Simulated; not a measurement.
# Sb2Mg2Cu2, r2SCAN: a self-consistent calculation at fixed positions

Program: an electronic-structure code (development build), plane waves with its own PAW datasets. The cell is strained, with displaced atoms. It was generated, and needn't be a real material.

## Input

Lengths are in Å, energies in eV and positions fractional. Keys for the starting density, mixing and convergence are left out.

```yaml
crystal:
  lattice:
    - [-6.313115, 3.129774, 3.167406]
    - [3.145541, 0.004177, 3.141196]
    - [3.160466, 3.148339, -0.010748]
  atoms:
    - { symbol: Sb, position: [0.001714, 0.014371, 0.979967] }
    - { symbol: Sb, position: [0.497891, 0.525528, 0.512045] }
    - { symbol: Mg, position: [0.256789, 0.749599, 0.770139] }
    - { symbol: Mg, position: [0.747029, 0.276994, 0.276203] }
    - { symbol: Cu, position: [0.144187, 0.339581, 0.379513] }
    - { symbol: Cu, position: [0.61394, 0.859576, 0.872313] }
kpoints:
  mp_grid: { grid: [3, 5, 5], shift: [0.0, 0.5, 0.5] }
magnetization:
  spin_polarized: false
scf:
  occupations: { method: cold, width: 0.0406 }
  lower_state_search: "off"
hamiltonian:
  pseudopotentials: { kind: paw }
  xc: r2scan
basis:
  ecutwfc: 500
```

## Result

- Free energy: -30115.1935 eV per cell, -5019.1989 eV per atom (its zero depends on the PAW datasets)
- Energy extrapolated to zero smearing: -30115.1936 eV per cell
- Valence electrons: 88
- k-points at the start of the run: 38
- Spin: not polarised

Electrons near each atom are the smooth valence density's integral over a sphere (radii in Å: Sb 1.40, Mg 1.40, Cu 1.40). The spheres may overlap, only waves up to 11 Å⁻¹ are summed, and the values aren't ionic charges.

| Atom | Electrons |
|---|---|
| Sb 1 | 13.18 |
| Sb 2 | 13.28 |
| Mg 3 | 8.94 |
| Mg 4 | 8.85 |
| Cu 5 | 18.66 |
| Cu 6 | 18.67 |

Long-wave Fourier components of the smooth valence density, as the integral over the cell of the density times exp(-iG·r), in electrons:

| h k l | d, Å | Re | Im |
|---|---|---|---|
| 1 0 0 | 7.276 | -3.03 | -2.69 |
| 1 -1 -1 | 3.800 | -0.08 | 0.93 |
| 0 0 1 | 3.799 | -0.85 | 2.71 |
| 0 1 0 | 3.793 | 0.39 | -0.31 |
| 1 0 -1 | 3.649 | 6.01 | 28.9 |
| 2 0 0 | 3.638 | 3.77 | -30.5 |
| 0 1 1 | 3.633 | 0.63 | 32.6 |
| 1 -1 0 | 3.626 | 11.0 | 32.0 |
| 2 -1 -1 | 3.155 | 3.64 | 10.7 |
| 1 1 0 | 3.150 | 3.11 | -7.68 |
| 1 0 1 | 3.143 | 3.00 | -0.87 |
| 2 0 -1 | 2.903 | 4.31 | -5.56 |
| 1 1 1 | 2.885 | 0.47 | 1.41 |
| 2 -1 0 | 2.882 | 6.07 | -6.92 |

This state isn't known to be the ground state.
